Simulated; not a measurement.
# SO4Li, a composed functional: a self-consistent calculation at fixed positions

Program: an electronic-structure code (development build), plane waves with its own PAW datasets. The system is an isolated atom, molecule or cluster in a periodic box.

## Input

Lengths are in Å, energies in eV and positions fractional. Keys for the starting density, mixing and convergence are left out.

```yaml
crystal:
  lattice:
    - [10.691837, 0.0, 0.0]
    - [0.0, 9.649731, 0.0]
    - [0.0, 0.0, 9.343918]
  atoms:
    - { symbol: S, position: [0.546287576, 0.436178419, 0.507590391] }
    - { symbol: O, position: [0.520006953, 0.371762115, 0.377677457] }
    - { symbol: O, position: [0.66993632, 0.447641849, 0.524950824] }
    - { symbol: O, position: [0.489598157, 0.571414078, 0.500657634] }
    - { symbol: O, position: [0.492338731, 0.365708331, 0.622322543] }
    - { symbol: Li, position: [0.33006368, 0.634291669, 0.474029736] }
kpoints:
  mp_grid: { grid: [1, 1, 1], shift: [0.0, 0.0, 0.0] }
magnetization:
  spin_polarized: false
scf:
  occupations: { method: gaussian, width: 0.016 }
  lower_state_search: "off"
hamiltonian:
  pseudopotentials: { kind: paw }
  xc: { exchange: r2scan, correlation: pbe }
total_charge: -1
basis:
  ecutwfc: 500
```

## Result

- Free energy: -3384.0544 eV per cell, -564.0091 eV per atom (its zero depends on the PAW datasets)
- Energy extrapolated to zero smearing: -3384.0544 eV per cell
- Valence electrons: 34
- k-points at the start of the run: 1
- Spin: not polarised

Electrons near each atom are the smooth valence density's integral over a sphere (radii in Å: S 1.32, O 0.95, Li 1.40). The spheres may overlap, only waves up to 11 Å⁻¹ are summed, and the values aren't ionic charges.

| Atom | Electrons |
|---|---|
| S 1 | 12.17 |
| O 2 | 6.13 |
| O 3 | 6.23 |
| O 4 | 6.10 |
| O 5 | 6.13 |
| Li 6 | 2.73 |

Long-wave Fourier components of the smooth valence density, as its integral over the cell times exp(-iG·r), in electrons:

| h k l | d, Å | Re | Im |
|---|---|---|---|
| 1 0 0 | 10.692 | -28.1 | 5.11 |
| 0 1 0 | 9.650 | -26.3 | -8.88 |
| 0 0 1 | 9.344 | -28.6 | 0.89 |
| 1 1 0 | 7.164 | 25.4 | 3.18 |
| 1 -1 0 | 7.164 | 17.3 | -13.1 |
| 1 0 1 | 7.036 | 22.7 | -5.17 |
| 1 0 -1 | 7.036 | 23.6 | -4.11 |
| 0 1 1 | 6.713 | 23.3 | 5.06 |
| 0 1 -1 | 6.713 | 21.8 | 6.59 |
| 1 1 1 | 5.685 | -21.7 | -0.75 |
| 1 1 -1 | 5.685 | -21.8 | -0.62 |
| 1 -1 1 | 5.685 | -13.2 | 10.6 |
| 1 -1 -1 | 5.685 | -15.1 | 8.96 |
| 2 0 0 | 5.346 | 16.4 | -5.20 |

This state isn't known to be the ground state.
